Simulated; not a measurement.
# SCe, B3LYP: a self-consistent calculation at fixed positions

Program: an electronic-structure code (development build), plane waves with its own PAW datasets. The cell is a known structure type with other elements put in, at an estimated volume. It was generated, and needn't be a real material.

## Input

Lengths are in Å, energies in eV and positions fractional. Keys for the starting density, mixing and convergence are left out.

```yaml
crystal:
  lattice:
    - [0.0, 2.883839, 2.883839]
    - [2.883839, 0.0, 2.883839]
    - [2.883839, 2.883839, 0.0]
  atoms:
    - { symbol: S, position: [0.5, 0.5, 0.5] }
    - { symbol: Ce, position: [0.0, 0.0, 0.0], spin: 1.0 }
kpoints:
  mp_grid: { grid: [5, 5, 5], shift: [0, 0, 0] }
magnetization:
  spin_polarized: true
scf:
  occupations: { method: fermi_dirac }
hamiltonian:
  pseudopotentials: { kind: paw }
  xc: b3lyp
basis:
  ecutwfc: 420
```

## Result

- Free energy: -7501.5226 eV per cell, -3750.7613 eV per atom (its zero depends on the PAW datasets)
- Energy extrapolated to zero smearing: -7501.5163 eV per cell
- Valence electrons: 18
- k-points at the start of the run: 10
- Spin: collinear
- Total spin moment of the cell: about 1.1 μB

Electrons near each atom are the smooth valence density's integral over a sphere (radii in Å: S 1.32, Ce 1.40). The spheres may overlap, only waves up to 11 Å⁻¹ are summed, and the values aren't ionic charges. The spin moments are the program's own, from other spheres that don't overlap.

| Atom | Electrons | Spin moment, μB |
|---|---|---|
| S 1 | 5.54 | 0.00 |
| Ce 2 | 9.36 | 1.03 |

Long-wave Fourier components of the smooth valence density, as its integral over the cell times exp(-iG·r), in electrons:

| h k l | d, Å | Re | Im |
|---|---|---|---|
| 0 0 1 | 3.330 | 2.23 | 0.00 |
| 0 1 0 | 3.330 | 2.23 | 0.00 |
| 1 0 0 | 3.330 | 2.23 | 0.00 |
| 1 1 1 | 3.330 | 2.23 | 0.00 |
| 0 1 1 | 2.884 | 6.80 | 0.00 |
| 1 0 1 | 2.884 | 6.80 | 0.00 |
| 1 1 0 | 2.884 | 6.80 | 0.00 |
| 0 1 -1 | 2.039 | 2.59 | 0.00 |
| 1 0 -1 | 2.039 | 2.59 | 0.00 |
| 1 1 2 | 2.039 | 2.59 | 0.00 |
| 1 -1 0 | 2.039 | 2.59 | 0.00 |
| 1 2 1 | 2.039 | 2.59 | 0.00 |
| 2 1 1 | 2.039 | 2.59 | 0.00 |
| 0 1 2 | 1.739 | 0.36 | 0.00 |

This state isn't known to be the ground state. A hybrid can settle in a wrong state on a partly filled d or f shell, so these values are doubtful.
